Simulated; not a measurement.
# O2La2S, PBE: a self-consistent calculation at fixed positions

Program: an electronic-structure code (development build), plane waves with its own PAW datasets. The cell matches entry 2106402 of the Crystallography Open Database, at 1.018 times its volume per atom.

## Input

Lengths are in Å, energies in eV and positions fractional. Keys for the starting density, mixing and convergence are left out.

```yaml
crystal:
  lattice:
    - [4.072728, 0.0, 0.0]
    - [-2.036364, 3.527089, 0.0]
    - [0.0, 0.0, 6.979664]
  atoms:
    - { symbol: O, position: [0.6667, 0.3333, 0.6287] }
    - { symbol: O, position: [0.3333, 0.6667, 0.3713] }
    - { symbol: La, position: [0.66667, 0.33333, 0.27929] }
    - { symbol: La, position: [0.33333, 0.66667, 0.72071] }
    - { symbol: S, position: [0.0, 0.0, 0.0] }
kpoints:
  mp_grid: { grid: [5, 5, 3], shift: [0.0, 0.0, 0.5] }
magnetization:
  spin_polarized: false
scf:
  occupations: { method: fermi_dirac, width: 0.0154 }
  lower_state_search: "off"
hamiltonian:
  pseudopotentials: { kind: paw }
  xc: pbe
basis:
  ecutwfc: 420
```

## Result

- Free energy: -14547.9819 eV per cell, -2909.5964 eV per atom (its zero depends on the PAW datasets)
- Energy extrapolated to zero smearing: -14547.9819 eV per cell
- Valence electrons: 40
- k-points at the start of the run: 24
- Spin: not polarised

Electrons near each atom are the smooth valence density's integral over a sphere (radii in Å: O 0.95, La 1.40, S 1.32). The spheres may overlap, only waves up to 11 Å⁻¹ are summed, and the values aren't ionic charges.

| Atom | Electrons |
|---|---|
| O 1 | 5.66 |
| O 2 | 5.66 |
| La 3 | 8.23 |
| La 4 | 8.23 |
| S 5 | 5.39 |

Long-wave Fourier components of the smooth valence density, as its integral over the cell times exp(-iG·r), in electrons:

| h k l | d, Å | Re | Im |
|---|---|---|---|
| 0 0 1 | 6.980 | -5.90 | 0.00 |
| 0 1 0 | 3.527 | -6.78 | 0.00 |
| 1 0 0 | 3.527 | -6.78 | 0.00 |
| 1 -1 0 | 3.527 | -6.79 | 0.00 |
| 0 0 2 | 3.490 | -6.52 | 0.00 |
| 0 1 1 | 3.148 | 5.52 | 0.00 |
| 0 1 -1 | 3.148 | 8.58 | 0.00 |
| 1 0 1 | 3.148 | 8.58 | 0.00 |
| 1 0 -1 | 3.148 | 5.52 | 0.00 |
| 1 -1 1 | 3.148 | 5.52 | 0.00 |
| 1 -1 -1 | 3.148 | 8.58 | 0.00 |
| 0 1 2 | 2.481 | -0.51 | 0.00 |
| 0 1 -2 | 2.481 | 9.55 | 0.00 |
| 1 0 2 | 2.481 | 9.55 | 0.00 |

This state isn't known to be the ground state.
